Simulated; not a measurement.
# Pr2Se8Ge2RbK, BLYP: a self-consistent calculation at fixed positions

Program: an electronic-structure code (development build), plane waves with its own PAW datasets. The cell is a crystal's, with a point defect. It was generated, and needn't be a real material.

## Input

Lengths are in Å, energies in eV and positions fractional. Keys for the starting density, mixing and convergence are left out.

```yaml
crystal:
  lattice:
    - [6.972149, 0.053003, 0.090201]
    - [0.054419, 6.886155, 0.06312]
    - [-2.746794, 0.055146, 8.647902]
  atoms:
    - { symbol: Pr, position: [0.233834, 0.009008, 0.580635] }
    - { symbol: Pr, position: [0.777485, 0.474594, 0.442733] }
    - { symbol: Se, position: [0.00422, 0.231981, 0.262414] }
    - { symbol: Se, position: [0.982075, 0.748129, 0.700159] }
    - { symbol: Se, position: [0.018258, 0.242082, 0.707625] }
    - { symbol: Se, position: [0.980306, 0.774983, 0.28747] }
    - { symbol: Se, position: [0.407224, 0.551921, 0.142232] }
    - { symbol: Se, position: [0.569858, 0.05857, 0.875254] }
    - { symbol: Se, position: [0.594574, 0.09792, 0.446925] }
    - { symbol: Se, position: [0.473233, 0.594985, 0.588259] }
    - { symbol: Ge, position: [0.21434, 0.565611, 0.320332] }
    - { symbol: Ge, position: [0.753872, 0.050964, 0.667946] }
    - { symbol: Rb, position: [0.229182, 0.043664, 0.059236] }
    - { symbol: K, position: [0.789547, 0.517483, 0.965965] }
kpoints:
  mp_grid: { grid: [3, 3, 2], shift: [0.0, 0.5, 0.5] }
magnetization:
  spin_polarized: false
scf:
  occupations: { method: cold, width: 0.0431 }
  lower_state_search: "off"
hamiltonian:
  pseudopotentials: { kind: paw }
  xc: blyp
basis:
  ecutwfc: 420
```

## Result

- Free energy: -71194.1191 eV per cell, -5085.2942 eV per atom (its zero depends on the PAW datasets)
- Energy extrapolated to zero smearing: -71194.1060 eV per cell
- Valence electrons: 200
- k-points at the start of the run: 9
- Spin: not polarised

Electrons near each atom are the smooth valence density's integral over a sphere (radii in Å: Pr 1.40, Se 1.40, Ge 1.40, Rb 1.40, K 1.40). The spheres may overlap, only waves up to 11 Å⁻¹ are summed, and the values aren't ionic charges.

| Atom | Electrons |
|---|---|
| Pr 1 | 10.42 |
| Pr 2 | 10.40 |
| Se 3 | 15.00 |
| Se 4 | 15.05 |
| Se 5 | 15.30 |
| Se 6 | 15.29 |
| Se 7 | 14.99 |
| Se 8 | 14.95 |
| Se 9 | 15.45 |
| Se 10 | 15.00 |
| Ge 11 | 13.18 |
| Ge 12 | 13.58 |
| Rb 13 | 7.48 |
| K 14 | 7.81 |

Long-wave Fourier components of the smooth valence density, as its integral over the cell times exp(-iG·r), in electrons:

| h k l | d, Å | Re | Im |
|---|---|---|---|
| 0 0 1 | 8.682 | -37.8 | 1.05 |
| 0 1 0 | 6.885 | 4.15 | -3.25 |
| 1 0 0 | 6.671 | 15.0 | 5.60 |
| 1 0 -1 | 6.237 | 15.4 | -1.15 |
| 0 1 1 | 5.441 | 4.43 | 29.0 |
| 0 1 -1 | 5.348 | -8.56 | -32.5 |
| 1 1 0 | 4.840 | 13.6 | 12.4 |
| 1 -1 0 | 4.744 | -10.0 | 12.1 |
| 1 0 1 | 4.674 | -28.3 | -13.1 |
| 1 1 -1 | 4.636 | -13.8 | 4.19 |
| 1 -1 -1 | 4.609 | 2.72 | 0.93 |
| 0 0 2 | 4.341 | -25.5 | -13.6 |
| 1 0 -2 | 4.246 | -36.1 | 10.4 |
| 1 1 1 | 3.910 | -5.82 | -17.8 |

This state isn't known to be the ground state.
